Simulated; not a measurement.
# KF3Co, a composed functional: a self-consistent calculation at fixed positions

Program: an electronic-structure code (development build), plane waves with its own PAW datasets. The cell matches entry 2310428 of the Crystallography Open Database, at 0.971 times its volume per atom.

## Input

Lengths are in Å, energies in eV and positions fractional. Keys for the starting density, mixing and convergence are left out.

```yaml
crystal:
  lattice:
    - [4.031527, 0.0, 0.0]
    - [0.0, 4.031527, 0.0]
    - [0.0, 0.0, 4.031527]
  atoms:
    - { symbol: K, position: [0.0, 0.0, 0.0] }
    - { symbol: F, position: [0.0, 0.5, 0.5] }
    - { symbol: F, position: [0.5, 0.0, 0.5] }
    - { symbol: F, position: [0.5, 0.5, 0.0] }
    - { symbol: Co, position: [0.5, 0.5, 0.5] }
kpoints:
  mp_grid: { grid: [5, 5, 5], shift: [0.5, 0.5, 0.5] }
magnetization:
  spin_polarized: false
scf:
  occupations: { method: fermi_dirac, width: 0.0346 }
  lower_state_search: "off"
hamiltonian:
  pseudopotentials: { kind: paw }
  xc: { exchange: { rpbe: 0.73, slater: 0.27 }, correlation: lda }
basis:
  ecutwfc: 420
```

## Result

- Free energy: -9118.7656 eV per cell, -1823.7531 eV per atom (its zero depends on the PAW datasets)
- Energy extrapolated to zero smearing: -9118.7585 eV per cell
- Valence electrons: 47
- k-points at the start of the run: 10
- Spin: not polarised

Electrons near each atom are the smooth valence density's integral over a sphere (radii in Å: K 1.40, F 0.96, Co 1.39). The spheres may overlap, only waves up to 11 Å⁻¹ are summed, and the values aren't ionic charges.

| Atom | Electrons |
|---|---|
| K 1 | 7.79 |
| F 2 | 6.74 |
| F 3 | 6.74 |
| F 4 | 6.74 |
| Co 5 | 16.67 |

Long-wave Fourier components of the smooth valence density, as its integral over the cell times exp(-iG·r), in electrons:

| h k l | d, Å | Re | Im |
|---|---|---|---|
| 0 0 1 | 4.032 | -13.9 | 0.00 |
| 0 1 0 | 4.032 | -13.9 | 0.00 |
| 1 0 0 | 4.032 | -13.9 | 0.00 |
| 0 1 1 | 2.851 | 11.6 | 0.00 |
| 0 1 -1 | 2.851 | 11.6 | 0.00 |
| 1 0 1 | 2.851 | 11.6 | 0.00 |
| 1 0 -1 | 2.851 | 11.6 | 0.00 |
| 1 1 0 | 2.851 | 11.6 | 0.00 |
| 1 -1 0 | 2.851 | 11.6 | 0.00 |
| 1 1 1 | 2.328 | 6.86 | 0.00 |
| 1 1 -1 | 2.328 | 6.86 | 0.00 |
| 1 -1 1 | 2.328 | 6.86 | 0.00 |
| 1 -1 -1 | 2.328 | 6.86 | 0.00 |
| 0 0 2 | 2.016 | 24.8 | 0.00 |

This state isn't known to be the ground state.
